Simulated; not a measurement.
# Na2BrC2, Hartree-Fock: a self-consistent calculation at fixed positions

Program: an electronic-structure code (development build), plane waves with its own PAW datasets. The cell is a known structure type with other elements put in, at an estimated volume. It was generated, and needn't be a real material.

## Input

Lengths are in Å, energies in eV and positions fractional. Keys for the starting density, mixing and convergence are left out.

```yaml
crystal:
  lattice:
    - [-2.920624, 2.920624, 2.92127]
    - [2.920624, -2.920624, 2.92127]
    - [2.920624, 2.920624, -2.92127]
  atoms:
    - { symbol: Na, position: [0.75, 0.25, 0.5] }
    - { symbol: Na, position: [0.25, 0.75, 0.5] }
    - { symbol: Br, position: [0.5, 0.5, 0.0] }
    - { symbol: C, position: [0.89724, 0.89724, 0.0] }
    - { symbol: C, position: [0.10276, 0.10276, 0.0] }
kpoints:
  mp_grid: { grid: [3, 3, 3], shift: [0, 0, 0] }
magnetization:
  spin_polarized: false
scf:
  occupations: { method: fermi_dirac, width: 0.0146 }
hamiltonian:
  pseudopotentials: { kind: paw }
  xc: hf
basis:
  ecutwfc: 420
```

## Result

The hybrid ran on the mesh above. Its free energy and density were then corrected to a 4×4×4 mesh, by adding the change that a PBE run showed between the two meshes.

- Free energy: -6183.8750 eV per cell, -1236.7750 eV per atom (its zero depends on the PAW datasets)
- Valence electrons: 33
- k-points at the start of the run: 6
- Spin: not polarised

Electrons near each atom are the smooth valence density's integral over a sphere (radii in Å: Na 1.40, Br 1.40, C 1.06). The spheres may overlap, only waves up to 11 Å⁻¹ are summed, and the values aren't ionic charges.

| Atom | Electrons |
|---|---|
| Na 1 | 8.14 |
| Na 2 | 8.14 |
| Br 3 | 6.13 |
| C 4 | 4.29 |
| C 5 | 4.29 |

Long-wave Fourier components of the smooth valence density, as its integral over the cell times exp(-iG·r), in electrons:

| h k l | d, Å | Re | Im |
|---|---|---|---|
| 0 1 0 | 4.131 | 0.56 | 0.00 |
| 0 1 -1 | 4.131 | 0.56 | 0.00 |
| 1 0 0 | 4.131 | 0.56 | 0.00 |
| 1 0 -1 | 4.131 | 0.56 | 0.00 |
| 1 -1 0 | 4.130 | -4.14 | 0.00 |
| 0 0 1 | 4.130 | -4.14 | 0.00 |
| 1 1 -1 | 2.921 | -8.90 | 0.00 |
| 1 -1 -1 | 2.921 | 20.2 | 0.00 |
| 1 -1 1 | 2.921 | 20.2 | 0.00 |
| 0 2 -1 | 2.385 | 14.7 | 0.00 |
| 1 1 0 | 2.385 | 14.7 | 0.00 |
| 1 1 -2 | 2.385 | 14.7 | 0.00 |
| 2 0 -1 | 2.385 | 14.7 | 0.00 |
| 0 1 1 | 2.385 | 1.14 | 0.00 |

This state isn't known to be the ground state.
